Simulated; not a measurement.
# Pt4P6, PBE: a self-consistent calculation at fixed positions

Program: an electronic-structure code (development build), plane waves with its own PAW datasets. The cell is a known structure type with other elements put in, then strained and with its atoms displaced. It was generated, and needn't be a real material.

## Input

Lengths are in Å, energies in eV and positions fractional. Keys for the starting density, mixing and convergence are left out.

```yaml
crystal:
  lattice:
    - [5.769606, -0.011437, -0.011983]
    - [2.898887, -7.097698, 0.01345]
    - [1.460146, 0.009067, -4.366546]
  atoms:
    - { symbol: Pt, position: [0.124478, 0.793136, 3.9e-05] }
    - { symbol: Pt, position: [0.909297, 0.195408, 0.980417] }
    - { symbol: Pt, position: [0.479569, 0.496685, 0.481909] }
    - { symbol: Pt, position: [0.984052, 0.48217, 0.518861] }
    - { symbol: P, position: [0.702144, 0.025192, 0.51064] }
    - { symbol: P, position: [0.312133, 0.993687, 0.48259] }
    - { symbol: P, position: [0.538834, 0.23783, 0.801422] }
    - { symbol: P, position: [0.213729, 0.244332, 0.157084] }
    - { symbol: P, position: [0.465884, 0.750665, 0.188917] }
    - { symbol: P, position: [0.789088, 0.752629, 0.812427] }
kpoints:
  mp_grid: { grid: [4, 3, 4], shift: [0.0, 0.0, 0.0] }
magnetization:
  spin_polarized: false
scf:
  occupations: { method: fermi_dirac, width: 0.0147 }
  lower_state_search: "off"
hamiltonian:
  pseudopotentials: { kind: paw }
  xc: pbe
basis:
  ecutwfc: 420
```

## Result

- Free energy: -54627.0050 eV per cell, -5462.7005 eV per atom (its zero depends on the PAW datasets)
- Energy extrapolated to zero smearing: -54627.0029 eV per cell
- Valence electrons: 102
- k-points at the start of the run: 26
- Spin: not polarised

Electrons near each atom are the smooth valence density's integral over a sphere (radii in Å: Pt 1.40, P 1.39). The spheres may overlap, only waves up to 11 Å⁻¹ are summed, and the values aren't ionic charges.

| Atom | Electrons |
|---|---|
| Pt 1 | 16.91 |
| Pt 2 | 16.95 |
| Pt 3 | 17.04 |
| Pt 4 | 16.99 |
| P 5 | 4.86 |
| P 6 | 4.68 |
| P 7 | 5.46 |
| P 8 | 5.17 |
| P 9 | 5.36 |
| P 10 | 4.94 |

Long-wave Fourier components of the smooth valence density, as its integral over the cell times exp(-iG·r), in electrons:

| h k l | d, Å | Re | Im |
|---|---|---|---|
| 0 1 0 | 7.092 | -14.0 | -2.26 |
| 1 1 0 | 5.111 | 18.0 | -2.48 |
| 1 0 0 | 5.093 | 15.8 | -2.70 |
| 0 0 1 | 4.364 | -0.95 | 2.00 |
| 1 0 1 | 3.948 | 13.6 | 2.08 |
| 1 1 1 | 3.946 | 15.9 | -3.08 |
| 0 1 -1 | 3.725 | 26.3 | 1.59 |
| 0 1 1 | 3.707 | 30.2 | 2.60 |
| 1 2 0 | 3.586 | -4.74 | 2.52 |
| 1 -1 0 | 3.567 | -7.65 | 2.67 |
| 0 2 0 | 3.546 | -0.52 | 0.82 |
| 1 -1 1 | 3.103 | -2.41 | -3.02 |
| 1 2 1 | 3.100 | -0.48 | 1.14 |
| 1 1 -1 | 2.919 | 19.8 | 0.70 |

This state isn't known to be the ground state.
